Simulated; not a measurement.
# La2PdO4, r2SCAN +U with spin-orbit coupling: a self-consistent calculation at fixed positions

Program: an electronic-structure code (development build), plane waves with its own PAW datasets. The cell matches entry 1000483 of the Crystallography Open Database, at 1.017 times its volume per atom.

## Input

Lengths are in Å, energies in eV and positions fractional. Keys for the starting density, mixing and convergence are left out.

```yaml
crystal:
  lattice:
    - [0.0, 4.077261, 0.0]
    - [4.077261, 0.0, 0.0]
    - [2.038631, 2.038631, -6.344641]
  atoms:
    - { symbol: La, position: [0.351, 0.351, 0.298] }
    - { symbol: La, position: [0.649, 0.649, 0.702] }
    - { symbol: Pd, position: [0.0, 0.0, 0.0], spin: 1, spin_axis: [0.21387, 0.92743, -0.30681] }
    - { symbol: O, position: [0.5, 0.0, 0.0] }
    - { symbol: O, position: [0.0, 0.5, 0.0] }
    - { symbol: O, position: [0.75, 0.25, 0.5] }
    - { symbol: O, position: [0.25, 0.75, 0.5] }
kpoints:
  mp_grid: { grid: [5, 5, 3], shift: [0.5, 0.5, 0.5] }
magnetization:
  noncollinear: true
  spin_orbit: true
scf:
  occupations: { method: fermi_dirac }
hamiltonian:
  pseudopotentials: { kind: paw_fr }
  xc: r2scan
  hubbard:
    projectors: all-electron-ortho-atomic
    sites: [{ species: Pd, l: d, u_eff: 3.06 }]
basis:
  ecutwfc: 500
```

## Result

- Free energy: -21762.2750 eV per cell, -3108.8964 eV per atom (its zero depends on the PAW datasets)
- Energy extrapolated to zero smearing: -21762.2670 eV per cell
- Valence electrons: 64
- k-points at the start of the run: 38
- Spin: spinor wavefunctions, with every site's spin moment under 0.01 μB

Electrons near each atom are the smooth valence density's integral over a sphere (radii in Å: La 1.40, Pd 1.40, O 0.95). The spheres may overlap, only waves up to 11 Å⁻¹ are summed, and the values aren't ionic charges.

| Atom | Electrons |
|---|---|
| La 1 | 8.21 |
| La 2 | 8.21 |
| Pd 3 | 17.51 |
| O 4 | 5.69 |
| O 5 | 5.69 |
| O 6 | 5.73 |
| O 7 | 5.73 |

Eigenvalues of the Hubbard occupation matrices (spin and orbital together):

- Pd 3 4d: 0.45 0.45 0.95 0.95 0.99 0.99 0.99 0.99 0.99 0.99

Long-wave Fourier components of the smooth valence density, as its integral over the cell times exp(-iG·r), in electrons:

| h k l | d, Å | Re | Im |
|---|---|---|---|
| 0 0 1 | 6.345 | 10.9 | 0.00 |
| 0 1 1 | 3.882 | 6.75 | 0.00 |
| 1 0 1 | 3.882 | 6.75 | 0.00 |
| 0 1 0 | 3.882 | 6.75 | 0.00 |
| 1 0 0 | 3.882 | 6.75 | 0.00 |
| 0 0 2 | 3.172 | 23.5 | 0.00 |
| 0 1 2 | 2.936 | 18.7 | 0.00 |
| 1 0 2 | 2.936 | 18.7 | 0.00 |
| 0 1 -1 | 2.936 | 18.7 | 0.00 |
| 1 0 -1 | 2.936 | 18.7 | 0.00 |
| 1 -1 0 | 2.883 | 1.01 | 0.00 |
| 1 1 1 | 2.883 | 1.01 | 0.00 |
| 1 1 2 | 2.625 | 8.65 | 0.00 |
| 1 -1 1 | 2.625 | 8.65 | 0.00 |

This state isn't known to be the ground state.
